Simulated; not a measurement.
# La3Sn7Co2, r2SCAN: a self-consistent calculation at fixed positions

Program: an electronic-structure code (development build), plane waves with its own PAW datasets. The cell is a slab in vacuum. It was generated, and needn't be a real material.

## Input

Lengths are in Å, energies in eV and positions fractional. Keys for the starting density, mixing and convergence are left out.

```yaml
crystal:
  lattice:
    - [14.309667, 0.0, 0.0]
    - [-0.107454, 4.705119, 0.0]
    - [0.0, 0.0, 13.207624]
  atoms:
    - { symbol: La, position: [0.615421, 0.009658, 0.117693] }
    - { symbol: La, position: [0.331258, 0.947484, 0.220942] }
    - { symbol: Sn, position: [0.785804, 0.497523, 0.141865] }
    - { symbol: Sn, position: [0.144647, 0.475491, 0.186512] }
    - { symbol: La, position: [0.941342, 0.494842, 0.317349] }
    - { symbol: Sn, position: [0.965994, 0.951844, 0.162969] }
    - { symbol: Sn, position: [0.436435, 0.486215, 0.070603] }
    - { symbol: Sn, position: [0.52059, 0.542493, 0.249997] }
    - { symbol: Sn, position: [0.185072, 0.991741, 0.016634] }
    - { symbol: Sn, position: [0.771365, 0.02188, 0.303612] }
    - { symbol: Co, position: [0.271957, 0.524298, 0.025962] }
    - { symbol: Co, position: [0.689359, 0.472622, 0.283168] }
kpoints:
  mp_grid: { grid: [2, 4, 1], shift: [0.0, 0.5, 0.0] }
magnetization:
  spin_polarized: false
scf:
  occupations: { method: fermi_dirac, width: 0.0162 }
  lower_state_search: "off"
hamiltonian:
  pseudopotentials: { kind: paw }
  xc: r2scan
basis:
  ecutwfc: 500
```

## Result

- Free energy: -71323.6222 eV per cell, -5943.6352 eV per atom (its zero depends on the PAW datasets)
- Energy extrapolated to zero smearing: -71323.6135 eV per cell
- Valence electrons: 165
- k-points at the start of the run: 4
- Spin: not polarised

Electrons near each atom are the smooth valence density's integral over a sphere (radii in Å: La 1.40, Sn 1.40, Co 1.39). The spheres may overlap, only waves up to 11 Å⁻¹ are summed, and the values aren't ionic charges.

| Atom | Electrons |
|---|---|
| La 1 | 8.16 |
| La 2 | 8.10 |
| Sn 3 | 12.35 |
| Sn 4 | 12.13 |
| La 5 | 8.24 |
| Sn 6 | 12.16 |
| Sn 7 | 12.39 |
| Sn 8 | 12.42 |
| Sn 9 | 12.15 |
| Sn 10 | 12.30 |
| Co 11 | 16.43 |
| Co 12 | 16.75 |

Long-wave Fourier components of the smooth valence density, as its integral over the cell times exp(-iG·r), in electrons:

| h k l | d, Å | Re | Im |
|---|---|---|---|
| 1 0 0 | 14.306 | -5.88 | 3.46 |
| 0 0 1 | 13.208 | 60.5 | -114 |
| 1 0 1 | 9.704 | 19.6 | -30.1 |
| 1 0 -1 | 9.704 | -30.4 | -36.1 |
| 2 0 0 | 7.153 | -26.7 | -3.47 |
| 0 0 2 | 6.604 | -31.7 | -40.1 |
| 2 0 1 | 6.290 | -17.3 | 8.92 |
| 2 0 -1 | 6.290 | -10.8 | -10.8 |
| 1 0 2 | 5.996 | -18.3 | -42.5 |
| 1 0 -2 | 5.996 | 15.2 | -46.3 |
| 2 0 2 | 4.852 | -8.51 | 2.59 |
| 2 0 -2 | 4.852 | -10.4 | 9.93 |
| 3 0 0 | 4.769 | -3.70 | 0.63 |
| 0 1 0 | 4.705 | -34.4 | 3.67 |

This state isn't known to be the ground state.
